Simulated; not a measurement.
# Co3TbGa2, r2SCAN: a self-consistent calculation at fixed positions

Program: an electronic-structure code (development build), plane waves with its own PAW datasets. The cell is a slab in vacuum. It was generated, and needn't be a real material.

## Input

Lengths are in Å, energies in eV and positions fractional. Keys for the starting density, mixing and convergence are left out.

```yaml
crystal:
  lattice:
    - [14.944627, 0.0, 0.0]
    - [0.117026, -4.028403, 0.0]
    - [0.0, 0.0, 16.944119]
  atoms:
    - { symbol: Co, position: [0.879396, 0.451297, 0.187527] }
    - { symbol: Co, position: [0.642548, 0.419581, 0.095435] }
    - { symbol: Co, position: [0.110113, 0.410567, 0.086456] }
    - { symbol: Tb, position: [0.345928, 0.125568, 0.213721] }
    - { symbol: Ga, position: [0.700439, 0.926207, 0.198442] }
    - { symbol: Ga, position: [0.037348, 0.943967, 0.184631] }
kpoints:
  mp_grid: { grid: [2, 5, 1], shift: [0.5, 0.5, 0.0] }
magnetization:
  spin_polarized: false
scf:
  occupations: { method: fermi_dirac }
  lower_state_search: standard
hamiltonian:
  pseudopotentials: { kind: paw }
  xc: r2scan
basis:
  ecutwfc: 500
```

## Result

- Free energy: -32907.6141 eV per cell, -5484.6023 eV per atom (its zero depends on the PAW datasets)
- Energy extrapolated to zero smearing: -32907.1046 eV per cell
- Valence electrons: 96
- k-points at the start of the run: 5
- Spin: not polarised

Electrons near each atom are the smooth valence density's integral over a sphere (radii in Å: Co 1.39, Tb 1.40, Ga 1.40). The spheres may overlap, only waves up to 11 Å⁻¹ are summed, and the values aren't ionic charges.

| Atom | Electrons |
|---|---|
| Co 1 | 15.77 |
| Co 2 | 15.87 |
| Co 3 | 15.87 |
| Tb 4 | 16.65 |
| Ga 5 | 11.53 |
| Ga 6 | 11.56 |

Long-wave Fourier components of the smooth valence density, as its integral over the cell times exp(-iG·r), in electrons:

| h k l | d, Å | Re | Im |
|---|---|---|---|
| 0 0 1 | 16.944 | 48.1 | -75.7 |
| 1 0 0 | 14.938 | 12.8 | 8.04 |
| 1 0 1 | 11.205 | 15.0 | -4.29 |
| 1 0 -1 | 11.205 | 1.69 | 14.8 |
| 0 0 2 | 8.472 | -31.8 | -65.2 |
| 2 0 0 | 7.469 | -4.74 | -12.2 |
| 1 0 2 | 7.369 | 6.53 | -14.6 |
| 1 0 -2 | 7.369 | -11.6 | 9.23 |
| 2 0 1 | 6.835 | 1.12 | -16.1 |
| 2 0 -1 | 6.835 | -1.55 | -25.8 |
| 0 0 3 | 5.648 | -49.3 | -1.97 |
| 2 0 2 | 5.603 | -13.0 | -27.0 |
| 2 0 -2 | 5.603 | 23.1 | -28.3 |
| 1 0 3 | 5.283 | -7.97 | -13.4 |

This state isn't known to be the ground state.
